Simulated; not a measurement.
# Ti2Mn2O6, PBEsol +U: a self-consistent calculation at fixed positions

Program: an electronic-structure code (development build), plane waves with its own PAW datasets. The cell is a known structure type with other elements put in, at an estimated volume. It was generated, and needn't be a real material.

## Input

Lengths are in Å, energies in eV and positions fractional. Keys for the starting density, mixing and convergence are left out.

```yaml
crystal:
  lattice:
    - [2.54930599, 4.41552298, 0.0]
    - [-2.54930599, 4.41552298, 0.0]
    - [0.0, -2.94368199, 4.72358273]
  atoms:
    - { symbol: Ti, position: [0.36002, 0.36002, 0.08006] }
    - { symbol: Ti, position: [0.63998, 0.63998, 0.91994] }
    - { symbol: Mn, position: [0.14758, 0.14758, 0.44274] }
    - { symbol: Mn, position: [0.85242, 0.85242, 0.55726] }
    - { symbol: O, position: [0.56283, 0.95603, 0.73179] }
    - { symbol: O, position: [0.21293, 0.56283, 0.73179] }
    - { symbol: O, position: [0.95603, 0.21293, 0.73179] }
    - { symbol: O, position: [0.43717, 0.04397, 0.26821] }
    - { symbol: O, position: [0.78707, 0.43717, 0.26821] }
    - { symbol: O, position: [0.04397, 0.78707, 0.26821] }
kpoints:
  mp_grid: { grid: [4, 4, 4], shift: [0.0, 0.0, 0.5] }
magnetization:
  spin_polarized: false
scf:
  occupations: { method: fermi_dirac, width: 0.128 }
  lower_state_search: "off"
hamiltonian:
  pseudopotentials: { kind: paw }
  xc: pbesol
  hubbard:
    projectors: all-electron-ortho-atomic
    sites: [{ species: Ti, l: d, u: 3.37, j: 0.81 }]
basis:
  ecutwfc: 420
```

## Result

- Free energy: -16050.4417 eV per cell, -1605.0442 eV per atom (its zero depends on the PAW datasets)
- Energy extrapolated to zero smearing: -16050.0678 eV per cell
- Valence electrons: 90
- k-points at the start of the run: 12
- Spin: not polarised

Electrons near each atom are the smooth valence density's integral over a sphere (radii in Å: Ti 1.40, Mn 1.40, O 0.95). The spheres may overlap, only waves up to 11 Å⁻¹ are summed, and the values aren't ionic charges.

| Atom | Electrons |
|---|---|
| Ti 1 | 10.93 |
| Ti 2 | 10.93 |
| Mn 3 | 15.62 |
| Mn 4 | 15.62 |
| O 5 | 5.69 |
| O 6 | 5.69 |
| O 7 | 5.69 |
| O 8 | 5.69 |
| O 9 | 5.69 |
| O 10 | 5.69 |

Eigenvalues of the Hubbard occupation matrices (for one spin):

- Ti 1 3d: 0.21 0.23 0.23 0.25 0.25
- Ti 2 3d: 0.21 0.23 0.23 0.25 0.25

Long-wave Fourier components of the smooth valence density, as its integral over the cell times exp(-iG·r), in electrons:

| h k l | d, Å | Re | Im |
|---|---|---|---|
| 0 0 1 | 4.724 | -10.8 | 0.00 |
| 0 1 0 | 4.216 | 6.10 | 0.00 |
| 1 1 -1 | 4.216 | 6.10 | 0.00 |
| 1 0 0 | 4.216 | 6.10 | 0.00 |
| 0 1 -1 | 3.747 | -13.0 | 0.00 |
| 1 0 -1 | 3.747 | -13.0 | 0.00 |
| 1 1 0 | 3.747 | -13.0 | 0.00 |
| 0 1 1 | 2.763 | -26.6 | 0.00 |
| 1 0 1 | 2.763 | -26.6 | 0.00 |
| 1 1 -2 | 2.763 | -26.6 | 0.00 |
| 1 2 -1 | 2.549 | 19.9 | 0.00 |
| 1 -1 0 | 2.549 | 19.9 | 0.00 |
| 2 1 -1 | 2.549 | 19.9 | 0.00 |
| 0 1 -2 | 2.385 | 0.89 | 0.00 |

This state isn't known to be the ground state.
